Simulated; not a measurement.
# Ca2Co4As10Sb, a composed functional: a self-consistent calculation at fixed positions

Program: an electronic-structure code (development build), plane waves with its own PAW datasets. The cell is a crystal's, with a point defect. It was generated, and needn't be a real material.

## Input

Lengths are in Å, energies in eV and positions fractional. Keys for the starting density, mixing and convergence are left out.

```yaml
crystal:
  lattice:
    - [-7.869904, 0.026501, -0.027283]
    - [-1.47175, -5.06667, 3.555149]
    - [-1.505739, 4.981227, 3.417608]
  atoms:
    - { symbol: Ca, position: [0.751632, 0.839664, 0.669466] }
    - { symbol: Ca, position: [0.24776, 0.181866, 0.33282] }
    - { symbol: Co, position: [0.500269, 0.498145, 0.011107] }
    - { symbol: Co, position: [0.997989, 0.508613, 0.003813] }
    - { symbol: Co, position: [0.240835, 0.814156, 0.686993] }
    - { symbol: Co, position: [0.742038, 0.179068, 0.314658] }
    - { symbol: As, position: [0.235244, 0.445655, 0.052592] }
    - { symbol: As, position: [0.74502, 0.542822, 0.934229] }
    - { symbol: As, position: [0.084286, 0.125932, 0.759982] }
    - { symbol: As, position: [0.412438, 0.737148, 0.376975] }
    - { symbol: As, position: [0.90957, 0.880155, 0.243083] }
    - { symbol: As, position: [0.588196, 0.262192, 0.623383] }
    - { symbol: As, position: [0.601641, 0.198889, 0.110325] }
    - { symbol: As, position: [0.905614, 0.390028, 0.294134] }
    - { symbol: As, position: [0.391891, 0.805366, 0.897538] }
    - { symbol: As, position: [0.110497, 0.600157, 0.694054] }
    - { symbol: Sb, position: [0.91966, 0.027927, 0.978607] }
kpoints:
  mp_grid: { grid: [3, 3, 3], shift: [0.5, 0.5, 0.0] }
magnetization:
  spin_polarized: false
scf:
  occupations: { method: fermi_dirac, width: 0.024 }
  lower_state_search: "off"
hamiltonian:
  pseudopotentials: { kind: paw }
  xc:
    exchange: { pbe: { weight: 1.0, kappa: 1.069, mu: 0.1019 } }
    correlation: lda
basis:
  ecutwfc: 420
```

## Result

- Free energy: -78786.4646 eV per cell, -4634.4979 eV per atom (its zero depends on the PAW datasets)
- Energy extrapolated to zero smearing: -78786.4571 eV per cell
- Valence electrons: 253
- k-points at the start of the run: 14
- Spin: not polarised

Electrons near each atom are the smooth valence density's integral over a sphere (radii in Å: Ca 1.40, Co 1.39, As 1.40, Sb 1.40). The spheres may overlap, only waves up to 11 Å⁻¹ are summed, and the values aren't ionic charges.

| Atom | Electrons |
|---|---|
| Ca 1 | 8.76 |
| Ca 2 | 8.71 |
| Co 3 | 18.25 |
| Co 4 | 18.48 |
| Co 5 | 19.41 |
| Co 6 | 20.06 |
| As 7 | 14.83 |
| As 8 | 14.77 |
| As 9 | 15.57 |
| As 10 | 14.71 |
| As 11 | 15.41 |
| As 12 | 14.87 |
| As 13 | 15.28 |
| As 14 | 14.76 |
| As 15 | 14.62 |
| As 16 | 15.10 |
| Sb 17 | 15.07 |

Long-wave Fourier components of the smooth valence density, as its integral over the cell times exp(-iG·r), in electrons:

| h k l | d, Å | Re | Im |
|---|---|---|---|
| 1 0 0 | 7.248 | 13.2 | 5.73 |
| 0 1 0 | 5.808 | -18.6 | -3.83 |
| 0 0 1 | 5.660 | 42.9 | 0.56 |
| 1 1 0 | 5.444 | 40.4 | 7.18 |
| 1 0 1 | 5.393 | 38.6 | 8.83 |
| 0 1 -1 | 5.022 | -0.23 | -4.06 |
| 1 -1 1 | 4.161 | 33.9 | 6.21 |
| 1 1 -1 | 4.096 | -17.5 | -1.54 |
| 1 -1 0 | 3.964 | -30.0 | 8.00 |
| 1 0 -1 | 3.889 | -26.0 | 2.42 |
| 1 1 1 | 3.772 | 10.7 | 4.05 |
| 2 0 1 | 3.636 | 64.6 | 5.13 |
| 2 1 0 | 3.629 | -55.5 | 8.97 |
| 2 0 0 | 3.624 | 2.54 | 3.04 |

This state isn't known to be the ground state.
